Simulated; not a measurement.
# CuI, a composed functional: a self-consistent calculation at fixed positions

Program: an electronic-structure code (development build), plane waves with its own PAW datasets. The cell matches entry 1541523 of the Crystallography Open Database, at 1.032 times its volume per atom.

## Input

Lengths are in Å, energies in eV and positions fractional. Keys for the starting density, mixing and convergence are left out.

```yaml
crystal:
  lattice:
    - [0.0, 3.04819222, 3.04819222]
    - [3.04819222, 0.0, 3.04819222]
    - [3.04819222, 3.04819222, 0.0]
  atoms:
    - { symbol: Cu, position: [0.25, 0.25, 0.25] }
    - { symbol: I, position: [0.0, 0.0, 0.0] }
kpoints:
  mp_grid: { grid: [5, 5, 5], shift: [0.0, 0.0, 0.0] }
magnetization:
  spin_polarized: false
scf:
  occupations: { method: fermi_dirac }
  lower_state_search: "off"
hamiltonian:
  pseudopotentials: { kind: paw }
  xc: { exchange: { pbe: 0.32, slater: 0.68 }, correlation: vwn5 }
basis:
  ecutwfc: 420
```

## Result

- Free energy: -14014.8472 eV per cell, -7007.4236 eV per atom (its zero depends on the PAW datasets)
- Energy extrapolated to zero smearing: -14014.8471 eV per cell
- Valence electrons: 36
- k-points at the start of the run: 10
- Spin: not polarised

Electrons near each atom are the smooth valence density's integral over a sphere (radii in Å: Cu 1.40, I 1.40). The spheres may overlap, only waves up to 11 Å⁻¹ are summed, and the values aren't ionic charges.

| Atom | Electrons |
|---|---|
| Cu 1 | 18.38 |
| I 2 | 15.21 |

Long-wave Fourier components of the smooth valence density, as its integral over the cell times exp(-iG·r), in electrons:

| h k l | d, Å | Re | Im |
|---|---|---|---|
| 0 1 0 | 3.520 | 11.4 | -15.6 |
| 1 0 0 | 3.520 | 11.4 | -15.6 |
| 0 0 1 | 3.520 | 11.4 | -15.6 |
| 1 1 1 | 3.520 | 11.4 | 15.6 |
| 0 1 1 | 3.048 | -4.45 | 0.00 |
| 1 0 1 | 3.048 | -4.45 | 0.00 |
| 1 1 0 | 3.048 | -4.45 | 0.00 |
| 1 -1 0 | 2.155 | 19.2 | 0.00 |
| 0 1 -1 | 2.155 | 19.2 | 0.00 |
| 1 0 -1 | 2.155 | 19.2 | 0.00 |
| 1 1 2 | 2.155 | 19.2 | 0.00 |
| 1 2 1 | 2.155 | 19.2 | 0.00 |
| 2 1 1 | 2.155 | 19.2 | 0.00 |
| 1 -1 1 | 1.838 | 5.76 | -10.6 |

This state isn't known to be the ground state.
